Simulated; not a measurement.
# Cl12Hf2Cu2, a composed functional: a self-consistent calculation at fixed positions

Program: an electronic-structure code (development build), plane waves with its own PAW datasets. The cell is a known structure type with other elements put in, at an estimated volume. It was generated, and needn't be a real material.

## Input

Lengths are in Å, energies in eV and positions fractional. Keys for the starting density, mixing and convergence are left out.

```yaml
crystal:
  lattice:
    - [3.106461, 5.380544, 0.0]
    - [-3.106461, 5.380544, 0.0]
    - [0.0, 0.0, 11.664329]
  atoms:
    - { symbol: Cl, position: [0.3358, 0.9756, 0.6303] }
    - { symbol: Cl, position: [0.6886, 0.3358, 0.6303] }
    - { symbol: Cl, position: [0.9756, 0.6886, 0.6303] }
    - { symbol: Cl, position: [0.6886, 0.9756, 0.8697] }
    - { symbol: Cl, position: [0.9756, 0.3358, 0.8697] }
    - { symbol: Cl, position: [0.3358, 0.6886, 0.8697] }
    - { symbol: Cl, position: [0.6642, 0.0244, 0.3697] }
    - { symbol: Cl, position: [0.3114, 0.6642, 0.3697] }
    - { symbol: Cl, position: [0.0244, 0.3114, 0.3697] }
    - { symbol: Cl, position: [0.3114, 0.0244, 0.1303] }
    - { symbol: Cl, position: [0.0244, 0.6642, 0.1303] }
    - { symbol: Cl, position: [0.6642, 0.3114, 0.1303] }
    - { symbol: Hf, position: [0.6667, 0.6666, 0.75] }
    - { symbol: Hf, position: [0.3333, 0.3334, 0.25] }
    - { symbol: Cu, position: [0.0, 0.0, 0.75] }
    - { symbol: Cu, position: [0.0, 0.0, 0.25] }
kpoints:
  mp_grid: { grid: [4, 4, 2], shift: [0.0, 0.0, 0.5] }
magnetization:
  spin_polarized: false
scf:
  occupations: { method: fermi_dirac, width: 0.0218 }
  lower_state_search: "off"
hamiltonian:
  pseudopotentials: { kind: paw }
  xc: { exchange: { slater: 0.13, rpw86: 0.87 }, correlation: lda }
basis:
  ecutwfc: 420
```

## Result

- Free energy: -58258.0075 eV per cell, -3641.1255 eV per atom (its zero depends on the PAW datasets)
- Energy extrapolated to zero smearing: -58257.9859 eV per cell
- Valence electrons: 174
- k-points at the start of the run: 10
- Spin: not polarised

Electrons near each atom are the smooth valence density's integral over a sphere (radii in Å: Cl 1.28, Hf 1.40, Cu 1.40). The spheres may overlap, only waves up to 11 Å⁻¹ are summed, and the values aren't ionic charges.

| Atom | Electrons |
|---|---|
| Cl 1 | 6.28 |
| Cl 2 | 6.28 |
| Cl 3 | 6.28 |
| Cl 4 | 6.28 |
| Cl 5 | 6.28 |
| Cl 6 | 6.28 |
| Cl 7 | 6.28 |
| Cl 8 | 6.28 |
| Cl 9 | 6.28 |
| Cl 10 | 6.28 |
| Cl 11 | 6.28 |
| Cl 12 | 6.28 |
| Hf 13 | 24.02 |
| Hf 14 | 24.02 |
| Cu 15 | 18.31 |
| Cu 16 | 18.31 |

Long-wave Fourier components of the smooth valence density, as its integral over the cell times exp(-iG·r), in electrons:

| h k l | d, Å | Re | Im |
|---|---|---|---|
| 0 0 2 | 5.832 | -84.7 | 0.00 |
| 0 1 0 | 5.380 | 14.2 | 0.00 |
| 1 0 0 | 5.380 | 14.2 | 0.00 |
| 1 1 0 | 5.380 | 14.2 | 0.00 |
| 0 1 1 | 4.886 | -40.8 | 0.00 |
| 0 1 -1 | 4.886 | 40.8 | 0.00 |
| 1 0 1 | 4.886 | -40.8 | 0.00 |
| 1 0 -1 | 4.886 | 40.8 | 0.00 |
| 1 1 1 | 4.886 | 40.8 | 0.00 |
| 1 1 -1 | 4.886 | -40.8 | 0.00 |
| 0 1 2 | 3.955 | -12.0 | 0.00 |
| 0 1 -2 | 3.955 | -12.0 | 0.00 |
| 1 0 2 | 3.955 | -12.0 | 0.00 |
| 1 0 -2 | 3.955 | -12.0 | 0.00 |

This state isn't known to be the ground state.
